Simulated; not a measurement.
# Hf2Sb2As2, PBE: a self-consistent calculation at fixed positions

Program: an electronic-structure code (development build), plane waves with its own PAW datasets. The cell is a known structure type with other elements put in, at an estimated volume. It was generated, and needn't be a real material.

## Input

Lengths are in Å, energies in eV and positions fractional. Keys for the starting density, mixing and convergence are left out.

```yaml
crystal:
  lattice:
    - [4.129344, 0.0, 0.0]
    - [0.0, 4.129344, 0.0]
    - [0.0, 0.0, 8.41682]
  atoms:
    - { symbol: Hf, position: [0.0, 0.5, 0.295] }
    - { symbol: Hf, position: [0.5, 0.0, 0.705] }
    - { symbol: Sb, position: [0.0, 0.0, 0.0] }
    - { symbol: Sb, position: [0.5, 0.5, 0.0] }
    - { symbol: As, position: [0.0, 0.5, 0.641] }
    - { symbol: As, position: [0.5, 0.0, 0.359] }
kpoints:
  mp_grid: { grid: [4, 4, 2], shift: [0.0, 0.0, 0.0] }
magnetization:
  spin_polarized: false
scf:
  occupations: { method: fermi_dirac, width: 0.1213 }
  lower_state_search: "off"
hamiltonian:
  pseudopotentials: { kind: paw }
  xc: pbe
basis:
  ecutwfc: 420
```

## Result

- Free energy: -54126.0473 eV per cell, -9021.0079 eV per atom (its zero depends on the PAW datasets)
- Energy extrapolated to zero smearing: -54126.0049 eV per cell
- Valence electrons: 112
- k-points at the start of the run: 12
- Spin: not polarised

Electrons near each atom are the smooth valence density's integral over a sphere (radii in Å: Hf 1.40, Sb 1.40, As 1.40). The spheres may overlap, only waves up to 11 Å⁻¹ are summed, and the values aren't ionic charges.

| Atom | Electrons |
|---|---|
| Hf 1 | 23.67 |
| Hf 2 | 23.67 |
| Sb 3 | 13.21 |
| Sb 4 | 13.21 |
| As 5 | 14.04 |
| As 6 | 14.04 |

Long-wave Fourier components of the smooth valence density, as its integral over the cell times exp(-iG·r), in electrons:

| h k l | d, Å | Re | Im |
|---|---|---|---|
| 0 0 1 | 8.417 | -3.93 | 0.00 |
| 0 0 2 | 4.208 | -17.3 | 0.00 |
| 0 1 1 | 3.707 | 0.00 | 19.8 |
| 0 1 -1 | 3.707 | 0.00 | -19.8 |
| 1 0 1 | 3.707 | 0.00 | -19.8 |
| 1 0 -1 | 3.707 | 0.00 | 19.8 |
| 0 1 2 | 2.947 | 0.00 | 1.27 |
| 0 1 -2 | 2.947 | 0.00 | -1.27 |
| 1 0 2 | 2.947 | 0.00 | -1.27 |
| 1 0 -2 | 2.947 | 0.00 | 1.27 |
| 1 1 0 | 2.920 | -36.3 | 0.00 |
| 1 -1 0 | 2.920 | -36.3 | 0.00 |
| 0 0 3 | 2.806 | 58.3 | 0.00 |
| 1 1 1 | 2.759 | 37.6 | 0.00 |

This state isn't known to be the ground state.
